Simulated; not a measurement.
# Se8Cr4K4, LDA +U: a self-consistent calculation at fixed positions

Program: an electronic-structure code (development build), plane waves with its own PAW datasets. The cell is a slab in vacuum. It was generated, and needn't be a real material.

## Input

Lengths are in Å, energies in eV and positions fractional. Keys for the starting density, mixing and convergence are left out.

```yaml
crystal:
  lattice:
    - [3.854278, 0.0, 0.0]
    - [1.921205, 3.325747, 0.0]
    - [0.0, 0.0, 37.143657]
  atoms:
    - { symbol: Se, position: [0.943725, 0.424059, 0.168888] }
    - { symbol: Se, position: [0.560077, 0.144389, 0.368667] }
    - { symbol: Se, position: [0.202561, 0.79605, 0.567409] }
    - { symbol: Se, position: [0.846592, 0.468227, 0.767263] }
    - { symbol: Se, position: [0.627419, 0.107755, 0.095711] }
    - { symbol: Se, position: [0.245764, 0.792561, 0.294846] }
    - { symbol: Se, position: [0.892169, 0.46605, 0.493877] }
    - { symbol: Se, position: [0.517886, 0.146419, 0.696424] }
    - { symbol: Cr, position: [0.241252, 0.823941, 0.131673] }
    - { symbol: Cr, position: [0.902166, 0.468525, 0.331929] }
    - { symbol: Cr, position: [0.551291, 0.131986, 0.531018] }
    - { symbol: Cr, position: [0.19331, 0.813779, 0.732702] }
    - { symbol: K, position: [0.930422, 0.45946, 0.032688] }
    - { symbol: K, position: [0.572896, 0.136113, 0.231676] }
    - { symbol: K, position: [0.218524, 0.80674, 0.432762] }
    - { symbol: K, position: [0.873028, 0.475796, 0.630924] }
kpoints:
  mp_grid: { grid: [5, 5, 1], shift: [0.5, 0.0, 0.0] }
magnetization:
  spin_polarized: false
scf:
  occupations: { method: cold, width: 0.1454 }
  lower_state_search: "off"
hamiltonian:
  pseudopotentials: { kind: paw }
  xc: lda
  hubbard:
    projectors: all-electron-ortho-atomic
    sites: [{ species: Cr, l: d, u_eff: 5.39 }]
basis:
  ecutwfc: 420
```

## Result

- Free energy: -62328.6434 eV per cell, -3895.5402 eV per atom (its zero depends on the PAW datasets)
- Energy extrapolated to zero smearing: -62328.6382 eV per cell
- Valence electrons: 220
- k-points at the start of the run: 13
- Spin: not polarised

Electrons near each atom are the smooth valence density's integral over a sphere (radii in Å: Se 1.40, Cr 1.40, K 1.40). The spheres may overlap, only waves up to 11 Å⁻¹ are summed, and the values aren't ionic charges.

| Atom | Electrons |
|---|---|
| Se 1 | 15.06 |
| Se 2 | 15.05 |
| Se 3 | 15.07 |
| Se 4 | 14.96 |
| Se 5 | 15.08 |
| Se 6 | 15.05 |
| Se 7 | 15.06 |
| Se 8 | 15.05 |
| Cr 9 | 13.17 |
| Cr 10 | 13.12 |
| Cr 11 | 13.12 |
| Cr 12 | 13.18 |
| K 13 | 7.84 |
| K 14 | 7.86 |
| K 15 | 7.86 |
| K 16 | 7.83 |

Eigenvalues of the Hubbard occupation matrices (for one spin):

- Cr 9 3d: 0.06 0.21 0.30 0.90 0.97
- Cr 10 3d: 0.06 0.18 0.37 0.81 0.99
- Cr 11 3d: 0.06 0.18 0.36 0.82 0.98
- Cr 12 3d: 0.06 0.16 0.49 0.70 0.98

Long-wave Fourier components of the smooth valence density, as its integral over the cell times exp(-iG·r), in electrons:

| h k l | d, Å | Re | Im |
|---|---|---|---|
| 0 0 1 | 37.144 | -45.5 | -26.8 |
| 0 0 2 | 18.572 | -23.2 | -39.0 |
| 0 0 3 | 12.381 | -3.24 | -36.9 |
| 0 0 4 | 9.286 | 9.61 | -23.6 |
| 0 0 5 | 7.429 | -38.0 | 58.1 |
| 0 0 6 | 6.191 | 6.22 | -10.1 |
| 0 0 7 | 5.306 | 7.84 | -9.63 |
| 0 0 8 | 4.643 | 9.19 | -2.52 |
| 0 0 9 | 4.127 | 3.92 | 0.29 |
| 0 0 10 | 3.714 | -1.39 | -0.24 |
| 0 0 11 | 3.377 | -1.11 | -6.78 |
| 1 0 0 | 3.337 | 7.54 | 5.04 |
| 1 1 0 | 3.332 | -2.46 | -4.24 |
| 0 1 0 | 3.326 | -3.33 | -5.98 |

This state isn't known to be the ground state.
